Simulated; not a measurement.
# Si2Ag2Gd, PBE: a self-consistent calculation at fixed positions

Program: an electronic-structure code (development build), plane waves with its own PAW datasets. The cell is strained, with displaced atoms. It was generated, and needn't be a real material.

## Input

Lengths are in Å, energies in eV and positions fractional. Keys for the starting density, mixing and convergence are left out.

```yaml
crystal:
  lattice:
    - [0.012786, 4.178901, -0.013245]
    - [4.192023, 0.012786, 0.003643]
    - [2.097705, 2.112929, -5.403136]
  atoms:
    - { symbol: Si, position: [0.385294, 0.354289, 0.253002] }
    - { symbol: Si, position: [0.614502, 0.616518, 0.766296] }
    - { symbol: Ag, position: [0.741992, 0.2562, 0.505674] }
    - { symbol: Ag, position: [0.211122, 0.728039, 0.520291] }
    - { symbol: Gd, position: [0.996259, 0.013377, 0.976986] }
kpoints:
  mp_grid: { grid: [5, 5, 4], shift: [0.0, 0.5, 0.5] }
magnetization:
  spin_polarized: true
scf:
  occupations: { method: fermi_dirac }
hamiltonian:
  pseudopotentials: { kind: paw }
  xc: pbe
basis:
  ecutwfc: 420
```

## Result

- Free energy: -25786.5101 eV per cell, -5157.3020 eV per atom (its zero depends on the PAW datasets)
- Energy extrapolated to zero smearing: -25786.4813 eV per cell
- Valence electrons: 64
- k-points at the start of the run: 50
- Spin: collinear
- Total spin moment of the cell: about 7.0 μB

Electrons near each atom are the smooth valence density's integral over a sphere (radii in Å: Si 1.40, Ag 1.40, Gd 1.40). The spheres may overlap, only waves up to 11 Å⁻¹ are summed, and the values aren't ionic charges. The spin moments are the program's own, from other spheres that don't overlap.

| Atom | Electrons | Spin moment, μB |
|---|---|---|
| Si 1 | 3.42 | -0.02 |
| Si 2 | 3.53 | -0.02 |
| Ag 3 | 18.37 | -0.01 |
| Ag 4 | 18.38 | -0.01 |
| Gd 5 | 15.66 | 6.93 |

Long-wave Fourier components of the smooth valence density, as its integral over the cell times exp(-iG·r), in electrons:

| h k l | d, Å | Re | Im |
|---|---|---|---|
| 0 0 1 | 5.398 | -18.1 | 4.82 |
| 0 1 0 | 3.910 | 7.34 | -1.43 |
| 0 1 1 | 3.905 | 10.9 | 0.63 |
| 1 0 1 | 3.905 | 8.26 | 2.17 |
| 1 0 0 | 3.889 | 12.5 | 0.72 |
| 1 1 1 | 2.969 | -12.4 | -1.94 |
| 1 -1 0 | 2.950 | -12.7 | -1.54 |
| 1 0 2 | 2.736 | 10.3 | 2.81 |
| 0 1 -1 | 2.733 | 13.5 | -1.59 |
| 0 1 2 | 2.728 | 10.3 | 1.91 |
| 1 0 -1 | 2.718 | 7.11 | -1.85 |
| 0 0 2 | 2.699 | 30.2 | -0.84 |
| 1 1 2 | 2.605 | 31.2 | 2.82 |
| 1 1 0 | 2.598 | 30.6 | 3.76 |

This state isn't known to be the ground state.
